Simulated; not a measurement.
# Os2As4AuTe2, a composed functional: a self-consistent calculation at fixed positions

Program: an electronic-structure code (development build), plane waves with its own PAW datasets. The cell is a stack of two films. It was generated, and needn't be a real material.

## Input

Lengths are in Å, energies in eV and positions fractional. Keys for the starting density, mixing and convergence are left out.

```yaml
crystal:
  lattice:
    - [3.718142, -0.007555, -0.015101]
    - [0.010215, -5.767053, 0.016216]
    - [-0.038965, -0.026854, 9.511687]
  atoms:
    - { symbol: Os, position: [0.897492, 0.797408, 0.398915], spin: 2.0 }
    - { symbol: Os, position: [0.405077, 0.283143, 0.141299], spin: 2.0 }
    - { symbol: As, position: [0.891971, 0.157569, 0.499385] }
    - { symbol: As, position: [0.880403, 0.418968, 0.304398] }
    - { symbol: As, position: [0.381778, 0.940864, 0.21564] }
    - { symbol: As, position: [0.386371, 0.671662, 0.04408] }
    - { symbol: Au, position: [0.242664, 0.087635, 0.918133] }
    - { symbol: Te, position: [0.780214, 0.791211, 0.775614] }
    - { symbol: Te, position: [0.2641, 0.373571, 0.641463] }
kpoints:
  mp_grid: { grid: [5, 3, 2], shift: [0.0, 0.0, 0.5] }
magnetization:
  spin_polarized: true
scf:
  occupations: { method: fermi_dirac }
hamiltonian:
  pseudopotentials: { kind: paw }
  xc: { exchange: r2scan, correlation: pbe }
basis:
  ecutwfc: 500
```

## Result

- Free energy: -69390.3700 eV per cell, -7710.0411 eV per atom (its zero depends on the PAW datasets)
- Energy extrapolated to zero smearing: -69390.2745 eV per cell
- Valence electrons: 143
- k-points at the start of the run: 15
- Spin: collinear
- Total spin moment of the cell: about 0.2 μB

Electrons near each atom are the smooth valence density's integral over a sphere (radii in Å: Os 1.40, As 1.40, Au 1.40, Te 1.40). The spheres may overlap, only waves up to 11 Å⁻¹ are summed, and the values aren't ionic charges. The spin moments are the program's own, from other spheres that don't overlap.

| Atom | Electrons | Spin moment, μB |
|---|---|---|
| Os 1 | 14.83 | 0.20 |
| Os 2 | 15.30 | -0.01 |
| As 3 | 14.58 | 0.00 |
| As 4 | 14.41 | 0.00 |
| As 5 | 14.80 | -0.01 |
| As 6 | 14.17 | 0.00 |
| Au 7 | 17.91 | 0.00 |
| Te 8 | 13.98 | 0.01 |
| Te 9 | 14.17 | 0.00 |

Long-wave Fourier components of the smooth valence density, as its integral over the cell times exp(-iG·r), in electrons:

| h k l | d, Å | Re | Im |
|---|---|---|---|
| 0 0 1 | 9.511 | 3.77 | -16.7 |
| 0 1 0 | 5.767 | 11.0 | -6.58 |
| 0 1 1 | 4.944 | 4.74 | 10.2 |
| 0 1 -1 | 4.919 | 8.44 | 3.87 |
| 0 0 2 | 4.756 | -3.37 | 0.94 |
| 1 0 0 | 3.718 | 1.60 | -13.7 |
| 0 1 2 | 3.679 | -8.64 | 8.46 |
| 0 1 -2 | 3.659 | 20.7 | -23.0 |
| 1 0 -1 | 3.473 | -32.9 | -35.5 |
| 1 0 1 | 3.453 | -29.9 | -23.8 |
| 0 0 3 | 3.170 | -1.61 | 0.63 |
| 1 1 0 | 3.130 | -16.0 | -7.15 |
| 1 -1 0 | 3.119 | 15.6 | -1.33 |
| 1 1 -1 | 2.977 | 8.85 | -6.75 |

This state isn't known to be the ground state.
